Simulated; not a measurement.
# VK3F6, PBE: a self-consistent calculation at fixed positions

Program: an electronic-structure code (development build), plane waves with its own PAW datasets. The cell is a known structure type with other elements put in, then strained and with its atoms displaced. It was generated, and needn't be a real material.

## Input

Lengths are in Å, energies in eV and positions fractional. Keys for the starting density, mixing and convergence are left out.

```yaml
crystal:
  lattice:
    - [0.001061, 4.41442, 4.497613]
    - [4.386998, 0.033374, 4.4653]
    - [4.399033, 4.394141, 0.02134]
  atoms:
    - { symbol: V, position: [0.993169, 0.995877, 0.010218] }
    - { symbol: K, position: [0.248683, 0.255393, 0.26043] }
    - { symbol: K, position: [0.754341, 0.747942, 0.745144] }
    - { symbol: K, position: [0.494718, 0.511108, 0.504272] }
    - { symbol: F, position: [0.797362, 0.194689, 0.207762] }
    - { symbol: F, position: [0.207317, 0.808887, 0.194026] }
    - { symbol: F, position: [0.195513, 0.79724, 0.801691] }
    - { symbol: F, position: [0.805456, 0.192708, 0.79941] }
    - { symbol: F, position: [0.195838, 0.20836, 0.798336] }
    - { symbol: F, position: [0.800822, 0.795531, 0.202454] }
kpoints:
  mp_grid: { grid: [4, 4, 4], shift: [0.0, 0.0, 0.0] }
magnetization:
  spin_polarized: false
scf:
  occupations: { method: gaussian, width: 0.1245 }
  lower_state_search: "off"
hamiltonian:
  pseudopotentials: { kind: paw }
  xc: pbe
basis:
  ecutwfc: 420
```

## Result

- Free energy: -12384.7479 eV per cell, -1238.4748 eV per atom (its zero depends on the PAW datasets)
- Energy extrapolated to zero smearing: -12384.6730 eV per cell
- Valence electrons: 82
- k-points at the start of the run: 36
- Spin: not polarised

Electrons near each atom are the smooth valence density's integral over a sphere (radii in Å: V 1.40, K 1.40, F 0.96). The spheres may overlap, only waves up to 11 Å⁻¹ are summed, and the values aren't ionic charges.

| Atom | Electrons |
|---|---|
| V 1 | 15.35 |
| K 2 | 7.79 |
| K 3 | 7.79 |
| K 4 | 7.88 |
| F 5 | 6.80 |
| F 6 | 6.79 |
| F 7 | 6.78 |
| F 8 | 6.79 |
| F 9 | 6.75 |
| F 10 | 6.79 |

Long-wave Fourier components of the smooth valence density, as its integral over the cell times exp(-iG·r), in electrons:

| h k l | d, Å | Re | Im |
|---|---|---|---|
| 1 1 1 | 5.121 | 15.7 | 0.41 |
| 1 0 0 | 5.119 | 16.2 | 0.15 |
| 0 0 1 | 5.088 | 14.9 | -0.47 |
| 0 1 0 | 5.070 | 15.7 | 0.78 |
| 1 1 0 | 4.471 | 18.6 | 0.76 |
| 0 1 1 | 4.393 | 18.7 | -0.59 |
| 1 0 1 | 4.387 | 18.9 | 0.39 |
| 2 1 1 | 3.151 | 17.0 | 0.76 |
| 1 0 -1 | 3.137 | 17.1 | 0.01 |
| 1 2 1 | 3.129 | 16.7 | -1.52 |
| 0 1 -1 | 3.112 | 17.2 | 1.54 |
| 1 1 2 | 3.109 | 16.6 | -1.47 |
| 1 -1 0 | 3.099 | 17.4 | 1.28 |
| 2 1 0 | 2.697 | 0.38 | 0.82 |

This state isn't known to be the ground state.
